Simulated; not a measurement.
# O2KRh, HSE06: a self-consistent calculation at fixed positions

Program: an electronic-structure code (development build), plane waves with its own PAW datasets. The cell is a known structure type with other elements put in, at an estimated volume. It was generated, and needn't be a real material.

## Input

Lengths are in Å, energies in eV and positions fractional. Keys for the starting density, mixing and convergence are left out.

```yaml
crystal:
  lattice:
    - [1.699038, 2.942816, 0.0]
    - [-1.699038, 2.942816, 0.0]
    - [0.0, -1.961877, 5.578932]
  atoms:
    - { symbol: O, position: [0.25, 0.25, 0.75] }
    - { symbol: O, position: [0.75, 0.75, 0.25] }
    - { symbol: K, position: [0.5, 0.5, 0.5] }
    - { symbol: Rh, position: [0.0, 0.0, 0.0] }
kpoints:
  mp_grid: { grid: [4, 4, 2], shift: [0, 0, 0] }
magnetization:
  spin_polarized: false
scf:
  occupations: { method: fermi_dirac }
hamiltonian:
  pseudopotentials: { kind: paw }
  xc: hse06
basis:
  ecutwfc: 420
```

## Result

The hybrid ran on the mesh above. Its free energy and density were then corrected to a 6×6×3 mesh, by adding the change that a PBE run showed between the two meshes.

- Free energy: -9074.0405 eV per cell, -2268.5101 eV per atom (its zero depends on the PAW datasets)
- Valence electrons: 38
- k-points at the start of the run: 14
- Spin: not polarised

Electrons near each atom are the smooth valence density's integral over a sphere (radii in Å: O 0.95, K 1.40, Rh 1.40). The spheres may overlap, only waves up to 11 Å⁻¹ are summed, and the values aren't ionic charges.

| Atom | Electrons |
|---|---|
| O 1 | 5.50 |
| O 2 | 5.50 |
| K 3 | 8.12 |
| Rh 4 | 15.54 |

Long-wave Fourier components of the smooth valence density, as the integral over the cell of the density times exp(-iG·r), in electrons:

| h k l | d, Å | Re | Im |
|---|---|---|---|
| 0 0 1 | 5.579 | 7.13 | 0.00 |
| 0 1 0 | 2.898 | 5.30 | 0.00 |
| 1 0 0 | 2.898 | 5.30 | 0.00 |
| 1 1 -1 | 2.898 | 5.30 | 0.00 |
| 0 0 2 | 2.789 | 6.18 | 0.00 |
| 0 1 -1 | 2.776 | 6.16 | 0.00 |
| 1 1 0 | 2.776 | 6.16 | 0.00 |
| 1 0 -1 | 2.776 | 6.16 | 0.00 |
| 0 1 1 | 2.407 | 19.9 | 0.00 |
| 1 0 1 | 2.407 | 19.9 | 0.00 |
| 1 1 -2 | 2.407 | 19.9 | 0.00 |
| 0 1 -2 | 2.210 | 4.25 | 0.00 |
| 1 0 -2 | 2.210 | 4.25 | 0.00 |
| 1 1 1 | 2.210 | 4.25 | 0.00 |

This state isn't known to be the ground state.
